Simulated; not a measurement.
# AlHg, PBE0 with spin-orbit coupling: a self-consistent calculation at fixed positions

Program: an electronic-structure code (development build), plane waves with its own PAW datasets. The cell is a known structure type with other elements put in, at an estimated volume. It was generated, and needn't be a real material.

## Input

Lengths are in Å, energies in eV and positions fractional. Keys for the starting density, mixing and convergence are left out.

```yaml
crystal:
  lattice:
    - [0.0, 3.007602, 3.007602]
    - [3.007602, 0.0, 3.007602]
    - [3.007602, 3.007602, 0.0]
  atoms:
    - { symbol: Al, position: [0.0, 0.0, 0.0] }
    - { symbol: Hg, position: [0.25, 0.25, 0.25] }
kpoints:
  mp_grid: { grid: [3, 3, 3], shift: [0, 0, 0] }
magnetization:
  noncollinear: true
  spin_orbit: true
scf:
  occupations: { method: fermi_dirac }
hamiltonian:
  pseudopotentials: { kind: paw_fr }
  xc: pbe0
basis:
  ecutwfc: 420
```

## Result

The hybrid ran on the mesh above. Its free energy and density were then corrected to a 5×5×5 mesh, by adding the change that a PBE run showed between the two meshes.

- Free energy: -14366.1445 eV per cell, -7183.0722 eV per atom (its zero depends on the PAW datasets)
- Valence electrons: 23
- k-points at the start of the run: 4
- Spin: spinor wavefunctions, with every site's spin moment under 0.01 μB

Electrons near each atom are the smooth valence density's integral over a sphere (radii in Å: Al 1.40, Hg 1.40). The spheres may overlap, only waves up to 11 Å⁻¹ are summed, and the values aren't ionic charges.

| Atom | Electrons |
|---|---|
| Al 1 | 1.98 |
| Hg 2 | 18.75 |

Long-wave Fourier components of the smooth valence density, as its integral over the cell times exp(-iG·r), in electrons:

| h k l | d, Å | Re | Im |
|---|---|---|---|
| 0 0 1 | 3.473 | 0.73 | -13.9 |
| 0 1 0 | 3.473 | 0.73 | -13.9 |
| 1 0 0 | 3.473 | 0.73 | -13.9 |
| 1 1 1 | 3.473 | 0.73 | 13.9 |
| 0 1 1 | 3.008 | -12.0 | 0.00 |
| 1 0 1 | 3.008 | -12.0 | 0.00 |
| 1 1 0 | 3.008 | -12.0 | 0.00 |
| 0 1 -1 | 2.127 | 8.43 | 0.00 |
| 1 0 -1 | 2.127 | 8.43 | 0.00 |
| 1 1 2 | 2.127 | 8.43 | 0.00 |
| 1 2 1 | 2.127 | 8.43 | 0.00 |
| 1 -1 0 | 2.127 | 8.43 | 0.00 |
| 2 1 1 | 2.127 | 8.43 | 0.00 |
| 0 1 2 | 1.814 | -0.15 | 6.49 |

This state isn't known to be the ground state.
